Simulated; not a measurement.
# Al2RhCa, a composed functional: a self-consistent calculation at fixed positions

Program: an electronic-structure code (development build), plane waves with its own PAW datasets. The cell is a known structure type with other elements put in, then strained and with its atoms displaced. It was generated, and needn't be a real material.

## Input

Lengths are in Å, energies in eV and positions fractional. Keys for the starting density, mixing and convergence are left out.

```yaml
crystal:
  lattice:
    - [0.115951, 3.341995, 3.353667]
    - [3.311661, 0.145358, 3.32426]
    - [3.388665, 3.389593, 0.068353]
  atoms:
    - { symbol: Al, position: [0.231661, 0.215884, 0.277331] }
    - { symbol: Al, position: [0.77372, 0.760861, 0.739501] }
    - { symbol: Rh, position: [0.013866, 0.979315, 0.971835] }
    - { symbol: Ca, position: [0.522707, 0.46097, 0.551481] }
kpoints:
  mp_grid: { grid: [5, 5, 5], shift: [0.0, 0.5, 0.0] }
magnetization:
  spin_polarized: false
scf:
  occupations: { method: fermi_dirac }
  lower_state_search: "off"
hamiltonian:
  pseudopotentials: { kind: paw }
  xc:
    exchange: { pbe: { weight: 1.0, kappa: 1.072, mu: 0.1628 } }
    correlation: pbe
basis:
  ecutwfc: 420
```

## Result

- Free energy: -9226.2575 eV per cell, -2306.5644 eV per atom (its zero depends on the PAW datasets)
- Energy extrapolated to zero smearing: -9226.2334 eV per cell
- Valence electrons: 33
- k-points at the start of the run: 63
- Spin: not polarised

Electrons near each atom are the smooth valence density's integral over a sphere (radii in Å: Al 1.40, Rh 1.40, Ca 1.40). The spheres may overlap, only waves up to 11 Å⁻¹ are summed, and the values aren't ionic charges.

| Atom | Electrons |
|---|---|
| Al 1 | 2.05 |
| Al 2 | 2.04 |
| Rh 3 | 16.14 |
| Ca 4 | 8.81 |

Long-wave Fourier components of the smooth valence density, as its integral over the cell times exp(-iG·r), in electrons:

| h k l | d, Å | Re | Im |
|---|---|---|---|
| 1 1 1 | 3.933 | 5.54 | 4.37 |
| 0 0 1 | 3.827 | 5.86 | 4.45 |
| 1 0 0 | 3.753 | 6.21 | -0.15 |
| 0 1 0 | 3.708 | 6.26 | 0.02 |
| 1 1 0 | 3.304 | 16.3 | 1.04 |
| 1 0 1 | 3.288 | 15.5 | -1.59 |
| 0 1 1 | 3.288 | 15.6 | 3.00 |
| 1 1 2 | 2.396 | 11.7 | 0.93 |
| 2 1 1 | 2.365 | 12.4 | -0.46 |
| 1 2 1 | 2.343 | 12.1 | 2.92 |
| 1 0 -1 | 2.318 | 12.0 | -1.34 |
| 0 1 -1 | 2.297 | 11.6 | 1.90 |
| 1 -1 0 | 2.260 | 11.5 | -3.25 |
| 2 1 2 | 2.034 | 3.51 | 4.40 |

This state isn't known to be the ground state.
